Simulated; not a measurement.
# Mn2Mo2O6, revPBE +U: a self-consistent calculation at fixed positions

Program: an electronic-structure code (development build), plane waves with its own PAW datasets. The cell is a known structure type with other elements put in, then strained and with its atoms displaced. It was generated, and needn't be a real material.

## Input

Lengths are in Å, energies in eV and positions fractional. Keys for the starting density, mixing and convergence are left out.

```yaml
crystal:
  lattice:
    - [5.164406, 0.011401, -0.018365]
    - [-2.57233, 4.487043, 0.00897]
    - [-0.0236, -2.995385, 4.787369]
  atoms:
    - { symbol: Mn, position: [0.341621, 0.700326, 0.068764] }
    - { symbol: Mn, position: [0.65196, 0.285317, 0.926226] }
    - { symbol: Mo, position: [0.135816, 0.262368, 0.417874] }
    - { symbol: Mo, position: [0.859288, 0.705013, 0.561815] }
    - { symbol: O, position: [0.53112, 0.502542, 0.72904] }
    - { symbol: O, position: [0.229834, 0.772572, 0.724358] }
    - { symbol: O, position: [0.939832, 0.162403, 0.730119] }
    - { symbol: O, position: [0.431619, 0.491609, 0.284216] }
    - { symbol: O, position: [0.808116, 0.241804, 0.272209] }
    - { symbol: O, position: [0.030169, 0.835608, 0.27923] }
kpoints:
  mp_grid: { grid: [4, 5, 4], shift: [0.5, 0.0, 0.0] }
magnetization:
  spin_polarized: false
scf:
  occupations: { method: cold, width: 0.1363 }
  lower_state_search: "off"
hamiltonian:
  pseudopotentials: { kind: paw }
  xc: revpbe
  hubbard:
    projectors: all-electron-ortho-atomic
    sites:
      - { species: Mn, l: d, u_eff: 6.76 }
      - { species: Mo, l: d, u_eff: 0.66 }
basis:
  ecutwfc: 420
```

## Result

- Free energy: -21124.9553 eV per cell, -2112.4955 eV per atom (its zero depends on the PAW datasets)
- Energy extrapolated to zero smearing: -21124.9542 eV per cell
- Valence electrons: 94
- k-points at the start of the run: 40
- Spin: not polarised

Electrons near each atom are the smooth valence density's integral over a sphere (radii in Å: Mn 1.40, Mo 1.40, O 0.95). The spheres may overlap, only waves up to 11 Å⁻¹ are summed, and the values aren't ionic charges.

| Atom | Electrons |
|---|---|
| Mn 1 | 14.34 |
| Mn 2 | 14.43 |
| Mo 3 | 14.08 |
| Mo 4 | 13.31 |
| O 5 | 5.73 |
| O 6 | 5.74 |
| O 7 | 5.75 |
| O 8 | 5.80 |
| O 9 | 5.82 |
| O 10 | 5.90 |

Eigenvalues of the Hubbard occupation matrices (for one spin):

- Mn 1 3d: 0.05 0.06 0.95 0.95 0.96
- Mn 2 3d: 0.05 0.06 0.92 0.94 0.97
- Mo 3 4d: 0.38 0.39 0.40 0.46 0.46
- Mo 4 4d: 0.35 0.38 0.38 0.40 0.63

Long-wave Fourier components of the smooth valence density, as its integral over the cell times exp(-iG·r), in electrons:

| h k l | d, Å | Re | Im |
|---|---|---|---|
| 0 0 1 | 4.787 | -1.08 | -0.62 |
| 0 1 -1 | 4.288 | -1.79 | -0.83 |
| 1 -1 0 | 4.275 | -0.57 | 1.27 |
| 1 0 0 | 4.274 | 1.58 | -0.59 |
| 1 0 -1 | 3.815 | -12.0 | 2.35 |
| 0 1 0 | 3.809 | -13.4 | -0.79 |
| 1 -1 1 | 3.784 | -14.5 | -0.60 |
| 1 -1 -1 | 2.807 | -28.7 | 3.26 |
| 0 1 -2 | 2.805 | -28.3 | 0.99 |
| 1 0 1 | 2.795 | -27.2 | -2.82 |
| 1 1 -1 | 2.596 | 21.7 | 0.09 |
| 1 -2 1 | 2.586 | 19.8 | -2.84 |
| 2 -1 0 | 2.582 | 20.7 | -1.63 |
| 1 0 -2 | 2.426 | 1.81 | 0.12 |

This state isn't known to be the ground state.
